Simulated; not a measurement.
# K4Pb2Br2, PBE: a self-consistent calculation at fixed positions

Program: an electronic-structure code (development build), plane waves with its own PAW datasets. The cell is a known structure type with other elements put in, then strained and with its atoms displaced. It was generated, and needn't be a real material.

## Input

Lengths are in Å, energies in eV and positions fractional. Keys for the starting density, mixing and convergence are left out.

```yaml
crystal:
  lattice:
    - [-6.446272, -0.074858, 0.041345]
    - [-0.084922, -4.267903, 5.524022]
    - [0.014787, 4.273815, 5.528664]
  atoms:
    - { symbol: K, position: [0.748003, 0.325518, 0.003469] }
    - { symbol: K, position: [0.251765, 0.010255, 0.328674] }
    - { symbol: K, position: [0.748018, 0.968482, 0.680997] }
    - { symbol: K, position: [0.247168, 0.683395, 0.96293] }
    - { symbol: Pb, position: [0.752824, 0.768212, 0.232461] }
    - { symbol: Pb, position: [0.252392, 0.228379, 0.767698] }
    - { symbol: Br, position: [0.008308, 0.4951, 0.487979] }
    - { symbol: Br, position: [0.492725, 0.493512, 0.485686] }
kpoints:
  mp_grid: { grid: [3, 3, 3], shift: [0.0, 0.5, 0.0] }
magnetization:
  spin_polarized: false
scf:
  occupations: { method: fermi_dirac }
  lower_state_search: "off"
hamiltonian:
  pseudopotentials: { kind: paw }
  xc: pbe
basis:
  ecutwfc: 420
```

## Result

- Free energy: -35532.9810 eV per cell, -4441.6226 eV per atom (its zero depends on the PAW datasets)
- Energy extrapolated to zero smearing: -35532.9037 eV per cell
- Valence electrons: 78
- k-points at the start of the run: 14
- Spin: not polarised

Electrons near each atom are the smooth valence density's integral over a sphere (radii in Å: K 1.40, Pb 1.40, Br 1.40). The spheres may overlap, only waves up to 11 Å⁻¹ are summed, and the values aren't ionic charges.

| Atom | Electrons |
|---|---|
| K 1 | 7.82 |
| K 2 | 7.82 |
| K 3 | 7.83 |
| K 4 | 7.83 |
| Pb 5 | 12.03 |
| Pb 6 | 12.04 |
| Br 7 | 6.12 |
| Br 8 | 6.10 |

Long-wave Fourier components of the smooth valence density, as its integral over the cell times exp(-iG·r), in electrons:

| h k l | d, Å | Re | Im |
|---|---|---|---|
| 0 0 1 | 6.762 | -0.74 | 0.84 |
| 0 1 0 | 6.753 | -0.14 | 0.80 |
| 1 0 0 | 6.445 | -0.12 | -0.57 |
| 0 1 1 | 5.526 | 17.8 | 0.64 |
| 1 1 0 | 4.725 | -10.9 | 0.36 |
| 1 0 -1 | 4.690 | -10.6 | 1.25 |
| 1 0 1 | 4.641 | 10.8 | 0.74 |
| 1 -1 0 | 4.602 | 10.4 | -0.77 |
| 0 1 -1 | 4.270 | -18.6 | -0.53 |
| 1 1 1 | 4.222 | 0.54 | 0.06 |
| 1 -1 -1 | 4.169 | -0.37 | -0.02 |
| 1 1 -1 | 3.598 | 17.4 | -0.53 |
| 1 -1 1 | 3.522 | -17.1 | -1.05 |
| 0 1 2 | 3.384 | -17.8 | -2.68 |

This state isn't known to be the ground state.
